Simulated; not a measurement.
# Au2Ag2Te4, PBE: a self-consistent calculation at fixed positions

Program: an electronic-structure code (development build), plane waves with its own PAW datasets. The cell is strained, with displaced atoms. It was generated, and needn't be a real material.

## Input

Lengths are in Å, energies in eV and positions fractional. Keys for the starting density, mixing and convergence are left out.

```yaml
crystal:
  lattice:
    - [5.287807, 0.163079, 0.236625]
    - [0.140642, 4.36519, -0.042208]
    - [0.348794, -0.07087, 7.539589]
  atoms:
    - { symbol: Au, position: [0.981192, 0.98326, 0.996347] }
    - { symbol: Au, position: [0.985591, 0.994675, 0.496507] }
    - { symbol: Ag, position: [0.503156, 0.482525, 0.999559] }
    - { symbol: Ag, position: [0.482007, 0.480903, 0.500505] }
    - { symbol: Te, position: [0.631742, 0.968818, 0.254329] }
    - { symbol: Te, position: [0.351863, 0.989193, 0.749267] }
    - { symbol: Te, position: [0.100618, 0.510091, 0.272782] }
    - { symbol: Te, position: [0.897477, 0.460343, 0.745785] }
kpoints:
  mp_grid: { grid: [4, 4, 3], shift: [0.0, 0.5, 0.5] }
magnetization:
  spin_polarized: false
scf:
  occupations: { method: fermi_dirac }
  lower_state_search: "off"
hamiltonian:
  pseudopotentials: { kind: paw }
  xc: pbe
basis:
  ecutwfc: 420
```

## Result

- Free energy: -69397.0742 eV per cell, -8674.6343 eV per atom (its zero depends on the PAW datasets)
- Energy extrapolated to zero smearing: -69397.0001 eV per cell
- Valence electrons: 140
- k-points at the start of the run: 24
- Spin: not polarised

Electrons near each atom are the smooth valence density's integral over a sphere (radii in Å: Au 1.40, Ag 1.40, Te 1.40). The spheres may overlap, only waves up to 11 Å⁻¹ are summed, and the values aren't ionic charges.

| Atom | Electrons |
|---|---|
| Au 1 | 17.98 |
| Au 2 | 17.96 |
| Ag 3 | 18.07 |
| Ag 4 | 18.09 |
| Te 5 | 14.18 |
| Te 6 | 14.16 |
| Te 7 | 14.14 |
| Te 8 | 14.13 |

Long-wave Fourier components of the smooth valence density, as its integral over the cell times exp(-iG·r), in electrons:

| h k l | d, Å | Re | Im |
|---|---|---|---|
| 0 0 1 | 7.515 | -2.89 | 0.27 |
| 1 0 0 | 5.263 | 3.50 | 1.07 |
| 1 0 1 | 4.510 | 2.76 | 4.03 |
| 0 1 0 | 4.358 | -0.85 | -0.52 |
| 1 0 -1 | 4.136 | -5.59 | 2.18 |
| 0 1 -1 | 3.809 | -3.41 | 0.71 |
| 0 0 2 | 3.757 | 12.7 | 4.27 |
| 0 1 1 | 3.732 | 6.21 | 1.37 |
| 1 1 0 | 3.468 | 24.3 | 4.90 |
| 1 -1 0 | 3.255 | 22.2 | 1.55 |
| 1 1 1 | 3.200 | 29.5 | 2.52 |
| 1 0 2 | 3.200 | -3.30 | 4.29 |
| 1 1 -1 | 3.100 | -25.7 | -5.36 |
| 1 -1 1 | 3.071 | 25.7 | -4.94 |

This state isn't known to be the ground state.
